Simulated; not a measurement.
# In2Tl2S4, RPBE: a self-consistent calculation at fixed positions

Program: an electronic-structure code (development build), plane waves with its own PAW datasets. The cell is a known structure type with other elements put in, then strained and with its atoms displaced. It was generated, and needn't be a real material. It carries a charge of +1 e.

## Input

Lengths are in Å, energies in eV and positions fractional. Keys for the starting density, mixing and convergence are left out.

```yaml
crystal:
  lattice:
    - [-3.72324, 3.768808, 3.241526]
    - [3.64749, -3.795535, 3.183709]
    - [3.77511, 3.847405, -3.273046]
  atoms:
    - { symbol: In, position: [0.734566, 0.260368, 0.489006] }
    - { symbol: In, position: [0.252305, 0.736211, 0.48083] }
    - { symbol: Tl, position: [0.243856, 0.229083, 0.993473] }
    - { symbol: Tl, position: [0.725545, 0.721208, 0.982731] }
    - { symbol: S, position: [0.660357, 0.154134, 0.841931] }
    - { symbol: S, position: [0.161772, 0.352948, 0.515613] }
    - { symbol: S, position: [0.323659, 0.842205, 0.170585] }
    - { symbol: S, position: [0.844883, 0.663691, 0.502335] }
kpoints:
  mp_grid: { grid: [4, 4, 4], shift: [0.5, 0.5, 0.5] }
magnetization:
  spin_polarized: false
scf:
  occupations: { method: fermi_dirac }
  lower_state_search: "off"
hamiltonian:
  pseudopotentials: { kind: paw }
  xc: rpbe
total_charge: 1
basis:
  ecutwfc: 420
```

## Result

- Free energy: -37763.0042 eV per cell, -4720.3755 eV per atom (its zero depends on the PAW datasets)
- Energy extrapolated to zero smearing: -37762.9573 eV per cell
- Valence electrons: 75
- k-points at the start of the run: 32
- Spin: not polarised

Electrons near each atom are the smooth valence density's integral over a sphere (radii in Å: In 1.40, Tl 1.40, S 1.32). The spheres may overlap, only waves up to 11 Å⁻¹ are summed, and the values aren't ionic charges.

| Atom | Electrons |
|---|---|
| In 1 | 11.78 |
| In 2 | 11.83 |
| Tl 3 | 11.12 |
| Tl 4 | 11.12 |
| S 5 | 5.26 |
| S 6 | 5.43 |
| S 7 | 5.40 |
| S 8 | 5.45 |

Long-wave Fourier components of the smooth valence density, as the integral over the cell of the density times exp(-iG·r), in electrons:

| h k l | d, Å | Re | Im |
|---|---|---|---|
| 0 0 1 | 5.351 | -4.99 | -0.11 |
| 1 -1 0 | 5.279 | -5.98 | -2.10 |
| 0 1 -1 | 4.930 | 2.09 | -0.25 |
| 1 0 -1 | 4.915 | 0.41 | 0.12 |
| 1 0 0 | 4.891 | -1.77 | -0.49 |
| 0 1 0 | 4.801 | -2.05 | 0.23 |
| 1 -1 1 | 3.808 | 27.4 | 2.53 |
| 1 -1 -1 | 3.710 | 28.4 | -3.76 |
| 1 1 -1 | 3.212 | -18.5 | -1.42 |
| 0 1 -2 | 3.033 | -7.82 | -0.59 |
| 1 0 -2 | 3.004 | 7.04 | 1.23 |
| 2 -1 0 | 2.988 | 8.99 | 0.44 |
| 1 0 1 | 2.987 | -8.74 | 0.01 |
| 1 -2 1 | 2.979 | 4.95 | -0.26 |

This state isn't known to be the ground state.
